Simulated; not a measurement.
# La4RuLiO8, PBE: a self-consistent calculation at fixed positions

Program: an electronic-structure code (development build), plane waves with its own PAW datasets. The cell is a slab in vacuum. It was generated, and needn't be a real material.

## Input

Lengths are in Å, energies in eV and positions fractional. Keys for the starting density, mixing and convergence are left out.

```yaml
crystal:
  lattice:
    - [5.234173, 0.0, 0.0]
    - [-0.057635, -7.067468, 0.0]
    - [0.0, 0.0, 20.91601982]
  atoms:
    - { symbol: La, position: [0.999302, 0.607963, 0.48178042] }
    - { symbol: La, position: [0.989263, 0.054918, 0.53688155] }
    - { symbol: La, position: [0.516213, 0.437777, 0.59361293] }
    - { symbol: La, position: [0.479811, 0.215717, 0.4288338] }
    - { symbol: Ru, position: [0.975168, 0.017727, 0.40638707] }
    - { symbol: Li, position: [0.494722, 0.825375, 0.51251053] }
    - { symbol: O, position: [0.785626, 0.744355, 0.56800955] }
    - { symbol: O, position: [0.236975, 0.878021, 0.44866621] }
    - { symbol: O, position: [0.740446, 0.906637, 0.44704371] }
    - { symbol: O, position: [0.246747, 0.763864, 0.57782516] }
    - { symbol: O, position: [0.988116, 0.272422, 0.43550565] }
    - { symbol: O, position: [0.001627, 0.352856, 0.57698231] }
    - { symbol: O, position: [0.522882, 0.120133, 0.55142214] }
    - { symbol: O, position: [0.484475, 0.529259, 0.46631444] }
kpoints:
  mp_grid: { grid: [4, 3, 1], shift: [0.0, 0.5, 0.0] }
magnetization:
  spin_polarized: false
scf:
  occupations: { method: fermi_dirac }
  lower_state_search: "off"
hamiltonian:
  pseudopotentials: { kind: paw }
  xc: pbe
efield:
  axis: 3
  dipole_correction: true
  amplitude: -0.004
basis:
  ecutwfc: 420
```

## Result

- Free energy: -35631.5497 eV per cell, -2545.1107 eV per atom (its zero depends on the PAW datasets)
- Energy extrapolated to zero smearing: -35631.4349 eV per cell
- Valence electrons: 111
- k-points at the start of the run: 7
- Spin: not polarised

Electrons near each atom are the smooth valence density's integral over a sphere (radii in Å: La 1.40, Ru 1.40, Li 1.40, O 0.95). The spheres may overlap, only waves up to 11 Å⁻¹ are summed, and the values aren't ionic charges.

| Atom | Electrons |
|---|---|
| La 1 | 8.27 |
| La 2 | 8.38 |
| La 3 | 8.10 |
| La 4 | 8.26 |
| Ru 5 | 16.35 |
| Li 6 | 3.89 |
| O 7 | 5.55 |
| O 8 | 5.69 |
| O 9 | 5.87 |
| O 10 | 5.47 |
| O 11 | 5.68 |
| O 12 | 5.60 |
| O 13 | 5.57 |
| O 14 | 5.57 |

Long-wave Fourier components of the smooth valence density, as its integral over the cell times exp(-iG·r), in electrons:

| h k l | d, Å | Re | Im |
|---|---|---|---|
| 0 0 1 | 20.916 | -100 | -3.43 |
| 0 0 2 | 10.458 | 71.5 | 5.87 |
| 0 1 0 | 7.067 | 14.4 | -2.75 |
| 0 0 3 | 6.972 | -34.6 | -6.91 |
| 0 1 1 | 6.696 | -15.6 | -10.3 |
| 0 1 -1 | 6.696 | -9.53 | 13.2 |
| 0 1 2 | 5.856 | 12.9 | 20.0 |
| 0 1 -2 | 5.856 | 2.92 | -16.5 |
| 1 0 0 | 5.234 | 12.6 | 2.74 |
| 0 0 4 | 5.229 | 0.33 | 6.79 |
| 1 0 1 | 5.077 | -10.5 | -9.38 |
| 1 0 -1 | 5.077 | -11.5 | 4.55 |
| 0 1 3 | 4.963 | -6.94 | -22.5 |
| 0 1 -3 | 4.963 | 3.20 | 11.5 |

This state isn't known to be the ground state.
